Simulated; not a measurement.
# LuRh3B, PBE with spin-orbit coupling: a self-consistent calculation at fixed positions

Program: an electronic-structure code (development build), plane waves with its own PAW datasets. The cell is a known structure type with other elements put in, at an estimated volume. It was generated, and needn't be a real material.

## Input

Lengths are in Å, energies in eV and positions fractional. Keys for the starting density, mixing and convergence are left out.

```yaml
crystal:
  lattice:
    - [4.135524, 0.0, 0.0]
    - [0.0, 4.135524, 0.0]
    - [0.0, 0.0, 4.135524]
  atoms:
    - { symbol: Lu, position: [0.0, 0.0, 0.0] }
    - { symbol: Rh, position: [0.0, 0.5, 0.5], spin: 1, spin_axis: [0.0, 0.0, 1.0] }
    - { symbol: Rh, position: [0.5, 0.0, 0.5], spin: 1, spin_axis: [0.0, 0.0, 1.0] }
    - { symbol: Rh, position: [0.5, 0.5, 0.0], spin: 1, spin_axis: [0.0, 0.0, 1.0] }
    - { symbol: B, position: [0.5, 0.5, 0.5] }
kpoints:
  mp_grid: { grid: [4, 4, 4], shift: [0.0, 0.0, 0.0] }
magnetization:
  noncollinear: true
  spin_orbit: true
scf:
  occupations: { method: fermi_dirac, width: 0.071 }
hamiltonian:
  pseudopotentials: { kind: paw_fr }
  xc: pbe
basis:
  ecutwfc: 420
```

## Result

- Free energy: -34123.5525 eV per cell, -6824.7105 eV per atom (its zero depends on the PAW datasets)
- Energy extrapolated to zero smearing: -34123.5304 eV per cell
- Valence electrons: 79
- k-points at the start of the run: 18
- Spin: spinor wavefunctions, with every site's spin moment under 0.01 μB

Electrons near each atom are the smooth valence density's integral over a sphere (radii in Å: Lu 1.40, Rh 1.40, B 1.15). The spheres may overlap, only waves up to 11 Å⁻¹ are summed, and the values aren't ionic charges.

| Atom | Electrons |
|---|---|
| Lu 1 | 23.01 |
| Rh 2 | 16.54 |
| Rh 3 | 16.54 |
| Rh 4 | 16.54 |
| B 5 | 3.55 |

Long-wave Fourier components of the smooth valence density, as its integral over the cell times exp(-iG·r), in electrons:

| h k l | d, Å | Re | Im |
|---|---|---|---|
| 0 0 1 | 4.136 | 4.90 | 0.00 |
| 0 1 0 | 4.136 | 4.90 | 0.00 |
| 1 0 0 | 4.136 | 4.90 | 0.00 |
| 0 1 1 | 2.924 | 7.73 | 0.00 |
| 0 1 -1 | 2.924 | 7.73 | 0.00 |
| 1 0 1 | 2.924 | 7.73 | 0.00 |
| 1 0 -1 | 2.924 | 7.73 | 0.00 |
| 1 1 0 | 2.924 | 7.73 | 0.00 |
| 1 -1 0 | 2.924 | 7.73 | 0.00 |
| 1 1 1 | 2.388 | 39.2 | 0.00 |
| 1 1 -1 | 2.388 | 39.2 | 0.00 |
| 1 -1 1 | 2.388 | 39.2 | 0.00 |
| 1 -1 -1 | 2.388 | 39.2 | 0.00 |
| 0 0 2 | 2.068 | 34.5 | 0.00 |

This state isn't known to be the ground state.
